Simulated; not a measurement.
# P2Ba3O8, PBEsol: a self-consistent calculation at fixed positions

Program: an electronic-structure code (development build), plane waves with its own PAW datasets. The cell is disordered. It was generated, and needn't be a real material.

## Input

Lengths are in Å, energies in eV and positions fractional. Keys for the starting density, mixing and convergence are left out.

```yaml
crystal:
  lattice:
    - [5.610068, 0.435072, -0.722665]
    - [-0.010293, 6.140736, -0.730564]
    - [0.826274, -1.038593, 6.307834]
  atoms:
    - { symbol: P, position: [0.565161, 0.870709, 0.312436] }
    - { symbol: P, position: [0.712739, 0.342409, 0.798133] }
    - { symbol: Ba, position: [0.937513, 0.160741, 0.363112] }
    - { symbol: Ba, position: [0.705407, 0.849529, 0.760755] }
    - { symbol: Ba, position: [0.391749, 0.437397, 0.228851] }
    - { symbol: O, position: [0.290022, 0.28997, 0.800589] }
    - { symbol: O, position: [0.396732, 0.143593, 0.527546] }
    - { symbol: O, position: [0.991129, 0.428531, 0.994243] }
    - { symbol: O, position: [0.7273, 0.615366, 0.060972] }
    - { symbol: O, position: [0.096719, 0.071209, 0.733215] }
    - { symbol: O, position: [0.413583, 0.509161, 0.718527] }
    - { symbol: O, position: [0.00283, 0.726471, 0.109723] }
    - { symbol: O, position: [0.210997, 0.845057, 0.50221] }
kpoints:
  mp_grid: { grid: [3, 3, 3], shift: [0.5, 0.5, 0.5] }
magnetization:
  spin_polarized: false
scf:
  occupations: { method: fermi_dirac }
  lower_state_search: "off"
hamiltonian:
  pseudopotentials: { kind: paw }
  xc: pbesol
basis:
  ecutwfc: 420
```

## Result

- Free energy: -23537.1811 eV per cell, -1810.5524 eV per atom (its zero depends on the PAW datasets)
- Energy extrapolated to zero smearing: -23537.0511 eV per cell
- Valence electrons: 88
- k-points at the start of the run: 14
- Spin: not polarised

Electrons near each atom are the smooth valence density's integral over a sphere (radii in Å: P 1.39, Ba 1.40, O 0.95). The spheres may overlap, only waves up to 11 Å⁻¹ are summed, and the values aren't ionic charges.

| Atom | Electrons |
|---|---|
| P 1 | 4.51 |
| P 2 | 4.56 |
| Ba 3 | 7.44 |
| Ba 4 | 7.39 |
| Ba 5 | 7.43 |
| O 6 | 5.32 |
| O 7 | 5.46 |
| O 8 | 5.44 |
| O 9 | 5.54 |
| O 10 | 5.38 |
| O 11 | 5.43 |
| O 12 | 5.38 |
| O 13 | 5.36 |

Long-wave Fourier components of the smooth valence density, as the integral over the cell of the density times exp(-iG·r), in electrons:

| h k l | d, Å | Re | Im |
|---|---|---|---|
| 0 0 1 | 6.195 | 0.22 | 6.49 |
| 0 1 0 | 5.920 | -3.21 | -3.64 |
| 1 0 0 | 5.650 | 0.37 | -4.43 |
| 0 1 -1 | 5.029 | -25.3 | 1.38 |
| 1 1 0 | 4.285 | -3.22 | -0.17 |
| 1 0 1 | 4.206 | 12.0 | 7.02 |
| 1 0 -1 | 4.144 | 4.14 | 15.1 |
| 1 -1 0 | 3.914 | 15.0 | -1.69 |
| 1 1 -1 | 3.883 | -12.4 | 3.78 |
| 0 1 1 | 3.789 | -11.1 | 7.40 |
| 1 -1 1 | 3.642 | 1.43 | 8.30 |
| 1 1 1 | 3.249 | -8.18 | -0.32 |
| 0 1 -2 | 3.121 | -9.17 | -0.02 |
| 0 0 2 | 3.098 | -5.18 | -3.21 |

This state isn't known to be the ground state.
